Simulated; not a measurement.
# Pb, r2SCAN: a self-consistent calculation at fixed positions

Program: an electronic-structure code (development build), plane waves with its own PAW datasets. The system is an isolated atom, molecule or cluster in a periodic box.

## Input

Lengths are in Å, energies in eV and positions fractional. Keys for the starting density, mixing and convergence are left out.

```yaml
crystal:
  lattice:
    - [8.250381, 0.0, 0.0]
    - [0.0, 8.250381, 0.0]
    - [0.0, 0.0, 8.250381]
  atoms:
    - { symbol: Pb, position: [0.5, 0.5, 0.5], spin: 2.0 }
kpoints:
  mp_grid: { grid: [1, 1, 1], shift: [0.0, 0.0, 0.0] }
magnetization:
  spin_polarized: true
scf:
  occupations: { method: gaussian, width: 0.1217 }
hamiltonian:
  pseudopotentials: { kind: paw }
  xc: r2scan
basis:
  ecutwfc: 500
```

## Result

- Free energy: -11918.0032 eV per cell, -11918.0032 eV per atom (its zero depends on the PAW datasets)
- Energy extrapolated to zero smearing: -11918.0025 eV per cell
- Valence electrons: 14
- k-points at the start of the run: 1 (the crystal's symmetry wasn't imposed)
- Spin: collinear
- Total spin moment of the cell: about 2.0 μB

Electrons near each atom are the smooth valence density's integral over a sphere (radii in Å: Pb 1.40). The spheres may overlap, only waves up to 11 Å⁻¹ are summed, and the values aren't ionic charges. The spin moments are the program's own, from other spheres that don't overlap.

| Atom | Electrons | Spin moment, μB |
|---|---|---|
| Pb 1 | 11.86 | 1.98 |

Long-wave Fourier components of the smooth valence density, as its integral over the cell times exp(-iG·r), in electrons:

| h k l | d, Å | Re | Im |
|---|---|---|---|
| 0 0 1 | 8.250 | -12.6 | 0.00 |
| 0 1 0 | 8.250 | -12.6 | 0.00 |
| 1 0 0 | 8.250 | -12.6 | 0.00 |
| 0 1 1 | 5.834 | 11.7 | 0.00 |
| 0 1 -1 | 5.834 | 11.3 | 0.00 |
| 1 0 1 | 5.834 | 11.7 | 0.00 |
| 1 0 -1 | 5.834 | 11.3 | 0.00 |
| 1 1 0 | 5.834 | 11.7 | 0.00 |
| 1 -1 0 | 5.834 | 11.3 | 0.00 |
| 1 1 1 | 4.763 | -10.9 | 0.00 |
| 1 1 -1 | 4.763 | -10.4 | 0.00 |
| 1 -1 1 | 4.763 | -10.4 | 0.00 |
| 1 -1 -1 | 4.763 | -10.4 | 0.00 |
| 0 0 2 | 4.125 | 9.69 | 0.00 |

This state isn't known to be the ground state.
